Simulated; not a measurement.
# CsF3, r2SCAN: a self-consistent calculation at fixed positions

Program: an electronic-structure code (development build), plane waves with its own PAW datasets. The system is an isolated atom, molecule or cluster in a periodic box.

## Input

Lengths are in Å, energies in eV and positions fractional. Keys for the starting density, mixing and convergence are left out.

```yaml
crystal:
  lattice:
    - [16.894448, 0.0, 0.0]
    - [0.0, 16.894448, 0.0]
    - [0.0, 0.0, 16.894448]
  atoms:
    - { symbol: Cs, position: [0.5, 0.5, 0.5] }
    - { symbol: F, position: [0.661515249, 0.5, 0.5] }
    - { symbol: F, position: [0.419242376, 0.639876309, 0.5] }
    - { symbol: F, position: [0.419242376, 0.360123691, 0.5] }
kpoints:
  mp_grid: { grid: [1, 1, 1], shift: [0.0, 0.0, 0.0] }
magnetization:
  spin_polarized: false
scf:
  occupations: { method: cold, width: 0.0486 }
  lower_state_search: "off"
hamiltonian:
  pseudopotentials: { kind: paw }
  xc: r2scan
basis:
  ecutwfc: 500
```

## Result

- Free energy: -8108.6956 eV per cell, -2027.1739 eV per atom (its zero depends on the PAW datasets)
- Energy extrapolated to zero smearing: -8108.6939 eV per cell
- Valence electrons: 30
- k-points at the start of the run: 1
- Spin: not polarised

Electrons near each atom are the smooth valence density's integral over a sphere (radii in Å: Cs 1.40, F 0.96). The spheres may overlap, only waves up to 11 Å⁻¹ are summed, and the values aren't ionic charges.

| Atom | Electrons |
|---|---|
| Cs 1 | 6.63 |
| F 2 | 6.44 |
| F 3 | 6.44 |
| F 4 | 6.44 |

Long-wave Fourier components of the smooth valence density, as its integral over the cell times exp(-iG·r), in electrons:

| h k l | d, Å | Re | Im |
|---|---|---|---|
| 0 0 1 | 16.894 | -29.5 | 0.00 |
| 0 1 0 | 16.894 | -24.3 | 0.00 |
| 1 0 0 | 16.894 | -24.3 | -0.88 |
| 0 1 1 | 11.946 | 23.9 | 0.00 |
| 0 1 -1 | 11.946 | 23.9 | 0.00 |
| 1 0 1 | 11.946 | 23.9 | 0.87 |
| 1 0 -1 | 11.946 | 23.9 | 0.87 |
| 1 1 0 | 11.946 | 19.4 | -1.63 |
| 1 -1 0 | 11.946 | 19.4 | -1.63 |
| 1 1 1 | 9.754 | -19.0 | 1.62 |
| 1 1 -1 | 9.754 | -19.0 | 1.62 |
| 1 -1 1 | 9.754 | -19.0 | 1.62 |
| 1 -1 -1 | 9.754 | -19.0 | 1.62 |
| 0 0 2 | 8.447 | 28.2 | 0.00 |

This state isn't known to be the ground state.
